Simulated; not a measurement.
# B2I6, BLYP: a self-consistent calculation at fixed positions

Program: an electronic-structure code (development build), plane waves with its own PAW datasets. The cell matches entry 1511187 of the Crystallography Open Database, at 1.028 times its volume per atom.

## Input

Lengths are in Å, energies in eV and positions fractional. Keys for the starting density, mixing and convergence are left out.

```yaml
crystal:
  lattice:
    - [3.530805, 6.115531, 0.0]
    - [-3.530805, 6.115531, 0.0]
    - [0.0, 0.0, 7.328972]
  atoms:
    - { symbol: B, position: [0.6667, 0.6666, 0.25] }
    - { symbol: B, position: [0.3334, 0.3333, 0.75] }
    - { symbol: I, position: [0.35498, 0.96175, 0.25] }
    - { symbol: I, position: [0.03825, 0.31673, 0.75] }
    - { symbol: I, position: [0.68327, 0.35498, 0.25] }
    - { symbol: I, position: [0.64502, 0.03825, 0.75] }
    - { symbol: I, position: [0.96175, 0.68327, 0.25] }
    - { symbol: I, position: [0.31673, 0.64502, 0.75] }
kpoints:
  mp_grid: { grid: [3, 3, 3], shift: [0.0, 0.0, 0.0] }
magnetization:
  spin_polarized: false
scf:
  occupations: { method: gaussian, width: 0.0316 }
  lower_state_search: "off"
hamiltonian:
  pseudopotentials: { kind: paw }
  xc: blyp
basis:
  ecutwfc: 420
```

## Result

- Free energy: -45497.4387 eV per cell, -5687.1798 eV per atom (its zero depends on the PAW datasets)
- Energy extrapolated to zero smearing: -45497.4387 eV per cell
- Valence electrons: 108
- k-points at the start of the run: 10
- Spin: not polarised

Electrons near each atom are the smooth valence density's integral over a sphere (radii in Å: B 1.15, I 1.40). The spheres may overlap, only waves up to 11 Å⁻¹ are summed, and the values aren't ionic charges.

| Atom | Electrons |
|---|---|
| B 1 | 2.77 |
| B 2 | 2.77 |
| I 3 | 15.14 |
| I 4 | 15.14 |
| I 5 | 15.14 |
| I 6 | 15.14 |
| I 7 | 15.14 |
| I 8 | 15.14 |

Long-wave Fourier components of the smooth valence density, as its integral over the cell times exp(-iG·r), in electrons:

| h k l | d, Å | Re | Im |
|---|---|---|---|
| 0 1 0 | 6.115 | -3.81 | 0.00 |
| 1 0 0 | 6.115 | -3.81 | 0.00 |
| 1 1 0 | 6.115 | -3.81 | 0.00 |
| 0 1 1 | 4.696 | 13.2 | 0.00 |
| 0 1 -1 | 4.696 | -13.2 | 0.00 |
| 1 0 1 | 4.696 | 13.2 | 0.00 |
| 1 0 -1 | 4.696 | -13.2 | 0.00 |
| 1 1 1 | 4.696 | -13.2 | 0.00 |
| 1 1 -1 | 4.696 | 13.2 | 0.00 |
| 0 0 2 | 3.664 | -73.6 | 0.00 |
| 1 -1 0 | 3.531 | -29.7 | 0.00 |
| 1 2 0 | 3.531 | -29.7 | 0.00 |
| 2 1 0 | 3.531 | -29.7 | 0.00 |
| 1 -1 1 | 3.181 | -52.8 | 0.00 |

This state isn't known to be the ground state.
